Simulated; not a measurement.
# Ba4N, r2SCAN: a self-consistent calculation at fixed positions

Program: an electronic-structure code (development build), plane waves with its own PAW datasets. The cell is a crystal's, with a point defect. It was generated, and needn't be a real material.

## Input

Lengths are in Å, energies in eV and positions fractional. Keys for the starting density, mixing and convergence are left out.

```yaml
crystal:
  lattice:
    - [5.82026, 3.367692, 0.007529]
    - [-1.931644, 3.353068, -0.001928]
    - [1.948294, 1.123434, 6.71589]
  atoms:
    - { symbol: Ba, position: [0.238837, 0.503867, 0.784498] }
    - { symbol: Ba, position: [0.732005, 0.987653, 0.794064] }
    - { symbol: Ba, position: [0.264278, 0.010114, 0.209624] }
    - { symbol: Ba, position: [0.76503, 0.492873, 0.2099] }
    - { symbol: "N", position: [0.004469, 0.998906, 0.002528] }
kpoints:
  mp_grid: { grid: [3, 5, 3], shift: [0.0, 0.0, 0.0] }
magnetization:
  spin_polarized: false
scf:
  occupations: { method: fermi_dirac }
  lower_state_search: "off"
hamiltonian:
  pseudopotentials: { kind: paw }
  xc: r2scan
basis:
  ecutwfc: 500
```

## Result

- Free energy: -24243.1146 eV per cell, -4848.6229 eV per atom (its zero depends on the PAW datasets)
- Energy extrapolated to zero smearing: -24243.0356 eV per cell
- Valence electrons: 45
- k-points at the start of the run: 23
- Spin: not polarised

Electrons near each atom are the smooth valence density's integral over a sphere (radii in Å: Ba 1.40, N 1.02). The spheres may overlap, only waves up to 11 Å⁻¹ are summed, and the values aren't ionic charges.

| Atom | Electrons |
|---|---|
| Ba 1 | 7.47 |
| Ba 2 | 7.46 |
| Ba 3 | 7.47 |
| Ba 4 | 7.48 |
| N 5 | 4.75 |

Long-wave Fourier components of the smooth valence density, as its integral over the cell times exp(-iG·r), in electrons:

| h k l | d, Å | Re | Im |
|---|---|---|---|
| 0 0 1 | 6.713 | 12.5 | -0.06 |
| 1 0 0 | 6.374 | 4.55 | -0.16 |
| 1 0 1 | 5.598 | 4.62 | -0.15 |
| 1 0 -1 | 4.026 | 3.97 | 0.46 |
| 0 1 0 | 3.870 | 3.94 | -0.01 |
| 1 0 2 | 3.459 | 3.58 | -0.11 |
| 0 0 2 | 3.357 | -10.1 | -0.22 |
| 0 1 -1 | 3.354 | 4.91 | 0.16 |
| 0 1 1 | 3.351 | 3.27 | -0.12 |
| 2 0 1 | 3.317 | 2.95 | -0.26 |
| 1 1 0 | 3.311 | 2.28 | -0.12 |
| 1 -1 0 | 3.305 | 2.84 | -0.13 |
| 2 0 0 | 3.187 | -11.0 | -0.21 |
| 1 1 1 | 3.185 | -11.1 | -0.30 |

This state isn't known to be the ground state.
